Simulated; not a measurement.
# Gd2Pd2, PBE +U: a self-consistent calculation at fixed positions

Program: an electronic-structure code (development build), plane waves with its own PAW datasets. The cell matches entry 1522695 of the Crystallography Open Database, at 0.993 times its volume per atom.

## Input

Lengths are in Å, energies in eV and positions fractional. Keys for the starting density, mixing and convergence are left out.

```yaml
crystal:
  lattice:
    - [1.86372799, 5.26293638, 0.0]
    - [1.86372799, -5.26293638, 0.0]
    - [0.0, 0.0, -4.53759899]
  atoms:
    - { symbol: Gd, position: [0.14, 0.86, 0.75] }
    - { symbol: Gd, position: [0.86, 0.14, 0.25] }
    - { symbol: Pd, position: [0.415, 0.585, 0.75] }
    - { symbol: Pd, position: [0.585, 0.415, 0.25] }
kpoints:
  mp_grid: { grid: [5, 5, 4], shift: [0.5, 0.5, 0.5] }
magnetization:
  spin_polarized: true
scf:
  occupations: { method: fermi_dirac, width: 0.0436 }
hamiltonian:
  pseudopotentials: { kind: paw }
  xc: pbe
  hubbard:
    projectors: all-electron-ortho-atomic
    sites:
      - { species: Gd, l: f, u_eff: 7.06 }
      - { species: Pd, l: d, u_eff: 0.54 }
basis:
  ecutwfc: 420
```

## Result

- Free energy: -32612.8374 eV per cell, -8153.2094 eV per atom (its zero depends on the PAW datasets)
- Energy extrapolated to zero smearing: -32612.8288 eV per cell
- Valence electrons: 72
- k-points at the start of the run: 18
- Spin: collinear
- Total spin moment of the cell: about 14.8 μB

Electrons near each atom are the smooth valence density's integral over a sphere (radii in Å: Gd 1.40, Pd 1.40). The spheres may overlap, only waves up to 11 Å⁻¹ are summed, and the values aren't ionic charges. The spin moments are the program's own, from other spheres that don't overlap.

| Atom | Electrons | Spin moment, μB |
|---|---|---|
| Gd 1 | 15.73 | 7.11 |
| Gd 2 | 15.73 | 7.11 |
| Pd 3 | 17.41 | -0.02 |
| Pd 4 | 17.41 | -0.02 |

Long-wave Fourier components of the smooth valence density, as its integral over the cell times exp(-iG·r), in electrons:

| h k l | d, Å | Re | Im |
|---|---|---|---|
| 1 -1 0 | 5.263 | 9.51 | 0.00 |
| 0 1 0 | 3.514 | -7.50 | 0.00 |
| 1 0 0 | 3.514 | -7.50 | 0.00 |
| 1 -1 1 | 3.437 | 0.08 | 0.00 |
| 1 -1 -1 | 3.437 | -0.08 | 0.00 |
| 0 1 1 | 2.778 | -26.0 | 0.00 |
| 0 1 -1 | 2.778 | 26.0 | 0.00 |
| 1 0 1 | 2.778 | 26.0 | 0.00 |
| 1 0 -1 | 2.778 | -26.0 | 0.00 |
| 2 -2 0 | 2.631 | -28.3 | 0.00 |
| 1 -2 0 | 2.555 | -14.9 | 0.00 |
| 2 -1 0 | 2.555 | -14.9 | 0.00 |
| 2 -2 1 | 2.276 | -20.5 | 0.00 |
| 2 -2 -1 | 2.276 | 20.5 | 0.00 |

This state isn't known to be the ground state.
